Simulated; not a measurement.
# Au2La2In4, a composed functional: a self-consistent calculation at fixed positions

Program: an electronic-structure code (development build), plane waves with its own PAW datasets. The cell is a known structure type with other elements put in, then strained and with its atoms displaced. It was generated, and needn't be a real material.

## Input

Lengths are in Å, energies in eV and positions fractional. Keys for the starting density, mixing and convergence are left out.

```yaml
crystal:
  lattice:
    - [4.585556, -0.01936, -0.029819]
    - [2.3152, -5.324819, -0.019945]
    - [0.047989, -0.006998, -7.356222]
  atoms:
    - { symbol: Au, position: [0.703356, 0.614949, 0.754811] }
    - { symbol: Au, position: [0.220198, 0.430123, 0.250117] }
    - { symbol: La, position: [0.508593, 0.14097, 0.7454] }
    - { symbol: La, position: [0.558852, 0.834559, 0.208964] }
    - { symbol: In, position: [0.157966, 0.705067, 0.980085] }
    - { symbol: In, position: [0.839041, 0.262882, 0.461252] }
    - { symbol: In, position: [0.8687, 0.277827, 0.057171] }
    - { symbol: In, position: [0.152391, 0.713093, 0.597305] }
kpoints:
  mp_grid: { grid: [4, 4, 3], shift: [0.5, 0.0, 0.5] }
magnetization:
  spin_polarized: false
scf:
  occupations: { method: cold, width: 0.1971 }
  lower_state_search: "off"
hamiltonian:
  pseudopotentials: { kind: paw }
  xc: { exchange: { pbe: 0.69, rpw86: 0.31 }, correlation: pbe }
basis:
  ecutwfc: 420
```

## Result

- Free energy: -61335.5376 eV per cell, -7666.9422 eV per atom (its zero depends on the PAW datasets)
- Energy extrapolated to zero smearing: -61335.5395 eV per cell
- Valence electrons: 112
- k-points at the start of the run: 24
- Spin: not polarised

Electrons near each atom are the smooth valence density's integral over a sphere (radii in Å: Au 1.40, La 1.40, In 1.40). The spheres may overlap, only waves up to 11 Å⁻¹ are summed, and the values aren't ionic charges.

| Atom | Electrons |
|---|---|
| Au 1 | 18.11 |
| Au 2 | 18.10 |
| La 3 | 8.38 |
| La 4 | 8.33 |
| In 5 | 11.85 |
| In 6 | 11.64 |
| In 7 | 11.71 |
| In 8 | 11.70 |

Long-wave Fourier components of the smooth valence density, as its integral over the cell times exp(-iG·r), in electrons:

| h k l | d, Å | Re | Im |
|---|---|---|---|
| 0 0 1 | 7.356 | 4.18 | 1.54 |
| 0 1 0 | 5.315 | -26.1 | 3.93 |
| 0 1 1 | 4.312 | -19.3 | 6.30 |
| 0 1 -1 | 4.304 | 16.8 | 1.40 |
| 1 1 0 | 4.223 | 2.82 | 0.84 |
| 1 0 0 | 4.197 | 8.78 | 1.62 |
| 1 1 1 | 3.683 | 5.40 | 2.10 |
| 0 0 2 | 3.678 | -11.3 | -10.1 |
| 1 0 1 | 3.663 | -15.3 | -8.49 |
| 1 1 -1 | 3.643 | -9.64 | -5.33 |
| 1 0 -1 | 3.628 | 16.1 | 4.97 |
| 0 1 2 | 3.027 | 15.9 | -5.45 |
| 0 1 -2 | 3.022 | 6.17 | -5.45 |
| 1 2 0 | 2.815 | -2.70 | -3.23 |

This state isn't known to be the ground state.
